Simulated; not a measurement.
# As2Mn2O7, r2SCAN: a self-consistent calculation at fixed positions

Program: an electronic-structure code (development build), plane waves with its own PAW datasets. The cell matches entry 2104871 of the Crystallography Open Database, at 1.044 times its volume per atom.

## Input

Lengths are in Å, energies in eV and positions fractional. Keys for the starting density, mixing and convergence are left out.

```yaml
crystal:
  lattice:
    - [3.421273, 4.441102, 0.0]
    - [3.421273, -4.441102, 0.0]
    - [1.072456, 0.0, -4.749968]
  atoms:
    - { symbol: As, position: [0.77188, 0.77188, 0.4066] }
    - { symbol: As, position: [0.22812, 0.22812, 0.5934] }
    - { symbol: Mn, position: [0.69269, 0.30731, 0.0] }
    - { symbol: Mn, position: [0.30731, 0.69269, 0.0] }
    - { symbol: O, position: [0.6069, 0.6069, 0.7208] }
    - { symbol: O, position: [0.3931, 0.3931, 0.2792] }
    - { symbol: O, position: [0.0, 0.0, 0.5] }
    - { symbol: O, position: [0.6086, 0.926, 0.2164] }
    - { symbol: O, position: [0.074, 0.3914, 0.7836] }
    - { symbol: O, position: [0.3914, 0.074, 0.7836] }
    - { symbol: O, position: [0.926, 0.6086, 0.2164] }
kpoints:
  mp_grid: { grid: [4, 4, 4], shift: [0.5, 0.5, 0.5] }
magnetization:
  spin_polarized: false
scf:
  occupations: { method: fermi_dirac, width: 0.0261 }
  lower_state_search: "off"
hamiltonian:
  pseudopotentials: { kind: paw }
  xc: r2scan
basis:
  ecutwfc: 500
```

## Result

- Free energy: -21508.5551 eV per cell, -1955.3232 eV per atom (its zero depends on the PAW datasets)
- Energy extrapolated to zero smearing: -21508.5273 eV per cell
- Valence electrons: 102
- k-points at the start of the run: 20
- Spin: not polarised

Electrons near each atom are the smooth valence density's integral over a sphere (radii in Å: As 1.40, Mn 1.40, O 0.95). The spheres may overlap, only waves up to 11 Å⁻¹ are summed, and the values aren't ionic charges.

| Atom | Electrons |
|---|---|
| As 1 | 16.59 |
| As 2 | 16.59 |
| Mn 3 | 14.01 |
| Mn 4 | 14.01 |
| O 5 | 5.79 |
| O 6 | 5.79 |
| O 7 | 5.94 |
| O 8 | 5.77 |
| O 9 | 5.77 |
| O 10 | 5.77 |
| O 11 | 5.77 |

Long-wave Fourier components of the smooth valence density, as its integral over the cell times exp(-iG·r), in electrons:

| h k l | d, Å | Re | Im |
|---|---|---|---|
| 0 1 0 | 5.336 | -7.53 | 0.00 |
| 1 0 0 | 5.336 | -7.53 | 0.00 |
| 0 0 1 | 4.750 | 2.06 | 0.00 |
| 1 -1 0 | 4.441 | 12.3 | 0.00 |
| 0 1 1 | 3.906 | 2.62 | 0.00 |
| 1 0 1 | 3.906 | 2.62 | 0.00 |
| 1 1 0 | 3.337 | -9.85 | 0.00 |
| 0 1 -1 | 3.273 | -28.4 | 0.00 |
| 1 0 -1 | 3.273 | -28.4 | 0.00 |
| 1 -1 1 | 3.244 | -41.0 | 0.00 |
| 1 -1 -1 | 3.244 | -41.0 | 0.00 |
| 1 1 1 | 3.067 | 43.5 | 0.00 |
| 1 -2 0 | 2.706 | 15.5 | 0.00 |
| 2 -1 0 | 2.706 | 15.5 | 0.00 |

This state isn't known to be the ground state.
